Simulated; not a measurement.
# O6TaYBa2, a composed functional: a self-consistent calculation at fixed positions

Program: an electronic-structure code (development build), plane waves with its own PAW datasets. The cell matches entry 7117504 of the Crystallography Open Database, at 1.049 times its volume per atom.

## Input

Lengths are in Å, energies in eV and positions fractional. Keys for the starting density, mixing and convergence are left out.

```yaml
crystal:
  lattice:
    - [0.0, 5.979219, 0.0]
    - [5.979219, 0.0, 0.0]
    - [2.98961, 2.98961, -4.240449]
  atoms:
    - { symbol: O, position: [0.278, 0.242, 0.0] }
    - { symbol: O, position: [0.242, 0.722, 0.0] }
    - { symbol: O, position: [0.722, 0.758, 0.0] }
    - { symbol: O, position: [0.758, 0.278, 0.0] }
    - { symbol: Ta, position: [0.5, 0.5, 0.0] }
    - { symbol: O, position: [0.269, 0.269, 0.462] }
    - { symbol: O, position: [0.731, 0.731, 0.538] }
    - { symbol: "Y", position: [0.0, 0.0, 0.0] }
    - { symbol: Ba, position: [0.75, 0.25, 0.5] }
    - { symbol: Ba, position: [0.25, 0.75, 0.5] }
kpoints:
  mp_grid: { grid: [4, 4, 4], shift: [0.0, 0.0, 0.0] }
magnetization:
  spin_polarized: false
scf:
  occupations: { method: cold, width: 0.0426 }
  lower_state_search: "off"
hamiltonian:
  pseudopotentials: { kind: paw }
  xc: { exchange: rpbe, correlation: lyp }
basis:
  ecutwfc: 420
```

## Result

- Free energy: -29132.0957 eV per cell, -2913.2096 eV per atom (its zero depends on the PAW datasets)
- Energy extrapolated to zero smearing: -29132.0957 eV per cell
- Valence electrons: 80
- k-points at the start of the run: 14
- Spin: not polarised

Electrons near each atom are the smooth valence density's integral over a sphere (radii in Å: O 0.95, Ta 1.40, Y 1.40, Ba 1.40). The spheres may overlap, only waves up to 11 Å⁻¹ are summed, and the values aren't ionic charges.

| Atom | Electrons |
|---|---|
| O 1 | 5.75 |
| O 2 | 5.75 |
| O 3 | 5.75 |
| O 4 | 5.75 |
| Ta 5 | 11.78 |
| O 6 | 5.77 |
| O 7 | 5.77 |
| Y 8 | 9.19 |
| Ba 9 | 7.38 |
| Ba 10 | 7.38 |

Long-wave Fourier components of the smooth valence density, as its integral over the cell times exp(-iG·r), in electrons:

| h k l | d, Å | Re | Im |
|---|---|---|---|
| 0 1 1 | 4.887 | -4.30 | 0.00 |
| 1 0 1 | 4.887 | -4.30 | 0.00 |
| 0 1 0 | 4.887 | -4.30 | 0.00 |
| 1 0 0 | 4.887 | -4.30 | 0.00 |
| 0 0 1 | 4.240 | 15.8 | 0.00 |
| 1 1 1 | 4.228 | 15.3 | 0.00 |
| 1 -1 0 | 4.228 | 15.3 | 0.00 |
| 1 1 2 | 2.994 | 9.48 | 0.00 |
| 1 -1 1 | 2.994 | 9.48 | 0.00 |
| 1 -1 -1 | 2.994 | 9.48 | 0.00 |
| 1 1 0 | 2.994 | 9.48 | 0.00 |
| 0 2 1 | 2.990 | 9.96 | 0.00 |
| 2 0 1 | 2.990 | 9.96 | 0.00 |
| 0 1 2 | 2.556 | 0.98 | 0.00 |

This state isn't known to be the ground state.
